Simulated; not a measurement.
# PdO2Ag2, a composed functional: a self-consistent calculation at fixed positions

Program: an electronic-structure code (development build), plane waves with its own PAW datasets. The cell matches entry 1509691 of the Crystallography Open Database, at 1.024 times its volume per atom.

## Input

Lengths are in Å, energies in eV and positions fractional. Keys for the starting density, mixing and convergence are left out.

```yaml
crystal:
  lattice:
    - [0.0, 3.032135, 0.0]
    - [4.591729, 0.0, 0.0]
    - [2.295864, 1.516068, -4.988492]
  atoms:
    - { symbol: Pd, position: [0.0, 0.0, 0.0], spin: 1.0 }
    - { symbol: O, position: [0.3627, 0.8627, 0.2746] }
    - { symbol: O, position: [0.6373, 0.1373, 0.7254] }
    - { symbol: Ag, position: [0.35758, 0.35758, 0.28484] }
    - { symbol: Ag, position: [0.64242, 0.64242, 0.71516] }
kpoints:
  mp_grid: { grid: [4, 3, 2], shift: [0, 0, 0] }
magnetization:
  spin_polarized: true
scf:
  occupations: { method: fermi_dirac }
hamiltonian:
  pseudopotentials: { kind: paw }
  xc: { preset: r2scan0, exx: 0.259 }
basis:
  ecutwfc: 500
```

## Result

The hybrid ran on the mesh above. Its free energy and density were then corrected to a 6×4×4 mesh, by adding the change that an r2SCAN run showed between the two meshes.

- Free energy: -23323.8575 eV per cell, -4664.7715 eV per atom (its zero depends on the PAW datasets)
- Valence electrons: 68
- Spin: collinear, with every site's spin moment under 0.01 μB

Electrons near each atom are the smooth valence density's integral over a sphere (radii in Å: Pd 1.40, O 0.95, Ag 1.40). The spheres may overlap, only waves up to 11 Å⁻¹ are summed, and the values aren't ionic charges.

| Atom | Electrons |
|---|---|
| Pd 1 | 17.56 |
| O 2 | 5.66 |
| O 3 | 5.66 |
| Ag 4 | 17.96 |
| Ag 5 | 17.96 |

Long-wave Fourier components of the smooth valence density, as its integral over the cell times exp(-iG·r), in electrons:

| h k l | d, Å | Re | Im |
|---|---|---|---|
| 0 0 1 | 4.989 | 6.42 | 0.00 |
| 0 1 0 | 4.171 | 1.79 | 0.00 |
| 0 1 1 | 4.171 | 1.79 | 0.00 |
| 1 0 0 | 2.901 | -9.84 | 0.00 |
| 1 0 1 | 2.901 | -9.84 | 0.00 |
| 0 1 2 | 2.693 | 24.4 | 0.00 |
| 0 1 -1 | 2.693 | 24.4 | 0.00 |
| 1 1 1 | 2.530 | 24.2 | 0.00 |
| 1 -1 0 | 2.530 | 24.2 | 0.00 |
| 0 0 2 | 2.494 | -17.2 | 0.00 |
| 0 2 1 | 2.296 | 36.0 | 0.00 |
| 1 1 0 | 2.257 | 5.65 | 0.00 |
| 1 1 2 | 2.257 | 5.65 | 0.00 |
| 1 -1 1 | 2.257 | 5.65 | 0.00 |

This state isn't known to be the ground state.
